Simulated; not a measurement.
# GeAg2S4Ba, a composed functional: a self-consistent calculation at fixed positions

Program: an electronic-structure code (development build), plane waves with its own PAW datasets. The cell is disordered. It was generated, and needn't be a real material.

## Input

Lengths are in Å, energies in eV and positions fractional. Keys for the starting density, mixing and convergence are left out.

```yaml
crystal:
  lattice:
    - [5.857337, 0.197318, 0.56259]
    - [0.450056, 5.669574, 0.052891]
    - [0.922877, 0.838159, 6.067776]
  atoms:
    - { symbol: Ge, position: [0.377802, 0.996135, 0.977712] }
    - { symbol: Ag, position: [0.394513, 0.796886, 0.569299] }
    - { symbol: Ag, position: [0.606005, 0.278454, 0.56834] }
    - { symbol: S, position: [0.018877, 0.121444, 0.734986] }
    - { symbol: S, position: [0.651093, 0.515581, 0.922342] }
    - { symbol: S, position: [0.762219, 0.000201, 0.122032] }
    - { symbol: S, position: [0.870205, 0.788182, 0.59102] }
    - { symbol: Ba, position: [0.091243, 0.499445, 0.159989] }
kpoints:
  mp_grid: { grid: [3, 3, 3], shift: [0.5, 0.0, 0.0] }
magnetization:
  spin_polarized: false
scf:
  occupations: { method: fermi_dirac }
  lower_state_search: "off"
hamiltonian:
  pseudopotentials: { kind: paw }
  xc:
    exchange: { pbe: { weight: 1.0, kappa: 1.283, mu: 0.118 } }
    correlation: pbesol
basis:
  ecutwfc: 420
```

## Result

- Free energy: -28687.7427 eV per cell, -3585.9678 eV per atom (its zero depends on the PAW datasets)
- Energy extrapolated to zero smearing: -28687.6634 eV per cell
- Valence electrons: 86
- k-points at the start of the run: 14
- Spin: not polarised

Electrons near each atom are the smooth valence density's integral over a sphere (radii in Å: Ge 1.40, Ag 1.40, S 1.32, Ba 1.40). The spheres may overlap, only waves up to 11 Å⁻¹ are summed, and the values aren't ionic charges.

| Atom | Electrons |
|---|---|
| Ge 1 | 12.53 |
| Ag 2 | 17.86 |
| Ag 3 | 17.85 |
| S 4 | 5.05 |
| S 5 | 5.04 |
| S 6 | 5.05 |
| S 7 | 5.03 |
| Ba 8 | 7.32 |

Long-wave Fourier components of the smooth valence density, as the integral over the cell of the density times exp(-iG·r), in electrons:

| h k l | d, Å | Re | Im |
|---|---|---|---|
| 0 0 1 | 5.950 | -11.3 | 16.2 |
| 1 0 0 | 5.689 | -23.8 | -0.72 |
| 0 1 0 | 5.601 | 11.8 | 1.64 |
| 1 0 1 | 4.695 | 10.9 | -17.8 |
| 0 1 1 | 4.379 | 5.54 | 3.77 |
| 1 1 0 | 4.157 | 6.97 | -8.36 |
| 1 1 1 | 3.941 | -11.1 | 6.05 |
| 1 -1 0 | 3.844 | -22.2 | -7.96 |
| 0 1 -1 | 3.832 | 4.49 | -6.86 |
| 1 0 -1 | 3.703 | 12.0 | 4.53 |
| 1 -1 1 | 3.331 | 12.8 | -1.49 |
| 1 -1 -1 | 3.136 | -0.18 | 0.55 |
| 1 1 -1 | 3.045 | -26.4 | -13.3 |
| 0 0 2 | 2.975 | 24.1 | -22.8 |

This state isn't known to be the ground state.
